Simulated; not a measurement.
# Mg2S2O8, PBEsol: a self-consistent calculation at fixed positions

Program: an electronic-structure code (development build), plane waves with its own PAW datasets. The cell is strained, with displaced atoms. It was generated, and needn't be a real material.

## Input

Lengths are in Å, energies in eV and positions fractional. Keys for the starting density, mixing and convergence are left out.

```yaml
crystal:
  lattice:
    - [2.633506, 3.994963, -0.033471]
    - [2.655415, -4.009359, -0.024388]
    - [0.072623, 0.007491, -6.545194]
  atoms:
    - { symbol: Mg, position: [0.001653, 0.004346, 0.014877] }
    - { symbol: Mg, position: [0.019634, 0.000939, 0.501932] }
    - { symbol: S, position: [0.353693, 0.650061, 0.750779] }
    - { symbol: S, position: [0.651104, 0.350002, 0.258877] }
    - { symbol: O, position: [0.266875, 0.758512, 0.940883] }
    - { symbol: O, position: [0.74801, 0.260694, 0.436644] }
    - { symbol: O, position: [0.754309, 0.245125, 0.054975] }
    - { symbol: O, position: [0.257829, 0.745, 0.58004] }
    - { symbol: O, position: [0.691401, 0.762714, 0.745019] }
    - { symbol: O, position: [0.323788, 0.245751, 0.25186] }
    - { symbol: O, position: [0.786057, 0.711787, 0.248554] }
    - { symbol: O, position: [0.230955, 0.302503, 0.755876] }
kpoints:
  mp_grid: { grid: [4, 4, 3], shift: [0.0, 0.5, 0.0] }
magnetization:
  spin_polarized: false
scf:
  occupations: { method: fermi_dirac }
  lower_state_search: "off"
hamiltonian:
  pseudopotentials: { kind: paw }
  xc: pbesol
basis:
  ecutwfc: 420
```

## Result

- Free energy: -10083.3383 eV per cell, -840.2782 eV per atom (its zero depends on the PAW datasets)
- Energy extrapolated to zero smearing: -10083.3383 eV per cell
- Valence electrons: 80
- k-points at the start of the run: 24
- Spin: not polarised

Electrons near each atom are the smooth valence density's integral over a sphere (radii in Å: Mg 1.40, S 1.32, O 0.95). The spheres may overlap, only waves up to 11 Å⁻¹ are summed, and the values aren't ionic charges.

| Atom | Electrons |
|---|---|
| Mg 1 | 9.40 |
| Mg 2 | 9.20 |
| S 3 | 10.57 |
| S 4 | 9.89 |
| O 5 | 5.96 |
| O 6 | 6.07 |
| O 7 | 5.83 |
| O 8 | 6.16 |
| O 9 | 5.95 |
| O 10 | 6.01 |
| O 11 | 5.84 |
| O 12 | 5.89 |

Long-wave Fourier components of the smooth valence density, as the integral over the cell of the density times exp(-iG·r), in electrons:

| h k l | d, Å | Re | Im |
|---|---|---|---|
| 0 0 1 | 6.544 | 0.28 | 0.02 |
| 0 1 0 | 4.423 | 9.37 | -0.07 |
| 1 0 0 | 4.401 | 8.57 | -0.84 |
| 1 -1 0 | 4.002 | 11.3 | -0.43 |
| 0 1 1 | 3.694 | -12.2 | -0.80 |
| 1 0 1 | 3.686 | 13.5 | -0.81 |
| 0 1 -1 | 3.636 | 13.7 | 0.59 |
| 1 0 -1 | 3.619 | -13.0 | 1.46 |
| 1 -1 1 | 3.418 | -14.4 | 0.73 |
| 1 -1 -1 | 3.411 | 13.7 | 2.65 |
| 0 0 2 | 3.272 | 3.44 | -1.61 |
| 0 1 2 | 2.652 | 19.1 | -2.77 |
| 1 0 2 | 2.651 | 16.4 | -1.91 |
| 1 1 0 | 2.644 | 17.3 | -0.70 |

This state isn't known to be the ground state.
